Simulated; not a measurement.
# Tl4O8I2Sm2, PBE +U: a self-consistent calculation at fixed positions

Program: an electronic-structure code (development build), plane waves with its own PAW datasets. The cell is a known structure type with other elements put in, then strained and with its atoms displaced. It was generated, and needn't be a real material.

## Input

Lengths are in Å, energies in eV and positions fractional. Keys for the starting density, mixing and convergence are left out.

```yaml
crystal:
  lattice:
    - [7.54839, -0.039722, -0.024194]
    - [-0.019861, 3.812238, -0.00438]
    - [3.74472, -0.030532, 9.30265]
  atoms:
    - { symbol: Tl, position: [0.382006, 0.500935, 0.751941] }
    - { symbol: Tl, position: [0.857979, 0.497062, 0.727336] }
    - { symbol: Tl, position: [0.103661, 0.517751, 0.253914] }
    - { symbol: Tl, position: [0.621432, 0.506301, 0.253069] }
    - { symbol: O, position: [0.298828, 0.009718, 0.871521] }
    - { symbol: O, position: [0.815643, 0.031027, 0.860988] }
    - { symbol: O, position: [0.064286, 0.510531, 0.841836] }
    - { symbol: O, position: [0.57337, 0.489278, 0.839638] }
    - { symbol: O, position: [0.196891, 0.025145, 0.138242] }
    - { symbol: O, position: [0.660707, 0.993408, 0.143783] }
    - { symbol: O, position: [0.412498, 0.482828, 0.149083] }
    - { symbol: O, position: [0.912975, 0.500127, 0.147555] }
    - { symbol: I, position: [0.258739, 0.011316, 0.502006] }
    - { symbol: I, position: [0.743174, 0.004989, 0.500264] }
    - { symbol: Sm, position: [0.003397, 0.011077, 0.998601], spin: 5.0 }
    - { symbol: Sm, position: [0.509185, 0.004479, 0.991759], spin: -5.0 }
kpoints:
  mp_grid: { grid: [3, 5, 2], shift: [0.0, 0.5, 0.5] }
magnetization:
  spin_polarized: true
scf:
  occupations: { method: fermi_dirac }
hamiltonian:
  pseudopotentials: { kind: paw }
  xc: pbe
  hubbard:
    sites: [{ species: Sm, l: f, u_eff: 3.55 }]
    projectors: all-electron-ortho-atomic
basis:
  ecutwfc: 420
```

## Result

- Free energy: -81824.9901 eV per cell, -5114.0619 eV per atom (its zero depends on the PAW datasets)
- Energy extrapolated to zero smearing: -81824.9379 eV per cell
- Valence electrons: 166
- k-points at the start of the run: 15
- Spin: collinear
- Total spin moment of the cell: about 0.0 μB

Electrons near each atom are the smooth valence density's integral over a sphere (radii in Å: Tl 1.40, O 0.95, I 1.40, Sm 1.40). The spheres may overlap, only waves up to 11 Å⁻¹ are summed, and the values aren't ionic charges. The spin moments are the program's own, from other spheres that don't overlap.

| Atom | Electrons | Spin moment, μB |
|---|---|---|
| Tl 1 | 11.50 | 0.00 |
| Tl 2 | 11.37 | 0.00 |
| Tl 3 | 11.38 | 0.00 |
| Tl 4 | 11.44 | 0.00 |
| O 5 | 5.75 | -0.01 |
| O 6 | 5.69 | 0.01 |
| O 7 | 5.61 | -0.05 |
| O 8 | 5.81 | 0.02 |
| O 9 | 5.68 | 0.01 |
| O 10 | 5.71 | 0.01 |
| O 11 | 5.65 | 0.06 |
| O 12 | 5.75 | -0.02 |
| I 13 | 15.05 | 0.00 |
| I 14 | 15.08 | 0.00 |
| Sm 15 | 13.89 | 4.77 |
| Sm 16 | 13.95 | -4.80 |

Long-wave Fourier components of the smooth valence density, as its integral over the cell times exp(-iG·r), in electrons:

| h k l | d, Å | Re | Im |
|---|---|---|---|
| 0 0 1 | 9.315 | 24.0 | 1.10 |
| 1 0 0 | 7.011 | -2.33 | 2.03 |
| 1 0 1 | 6.980 | -0.56 | -2.60 |
| 1 0 -1 | 4.811 | 0.79 | -0.62 |
| 1 0 2 | 4.780 | 0.99 | -3.11 |
| 0 0 2 | 4.657 | 1.37 | -0.97 |
| 0 1 0 | 3.812 | 11.6 | -3.53 |
| 2 0 1 | 3.774 | 12.2 | -4.11 |
| 0 1 -1 | 3.531 | -1.22 | -1.43 |
| 0 1 1 | 3.525 | 1.64 | -1.21 |
| 2 0 0 | 3.506 | -3.85 | -0.88 |
| 2 0 2 | 3.490 | -2.16 | 2.51 |
| 1 -1 0 | 3.362 | -1.19 | -2.41 |
| 1 -1 1 | 3.361 | 0.89 | 1.37 |

This state isn't known to be the ground state. An open f shell has many self-consistent states, and a run often ends in a higher one.
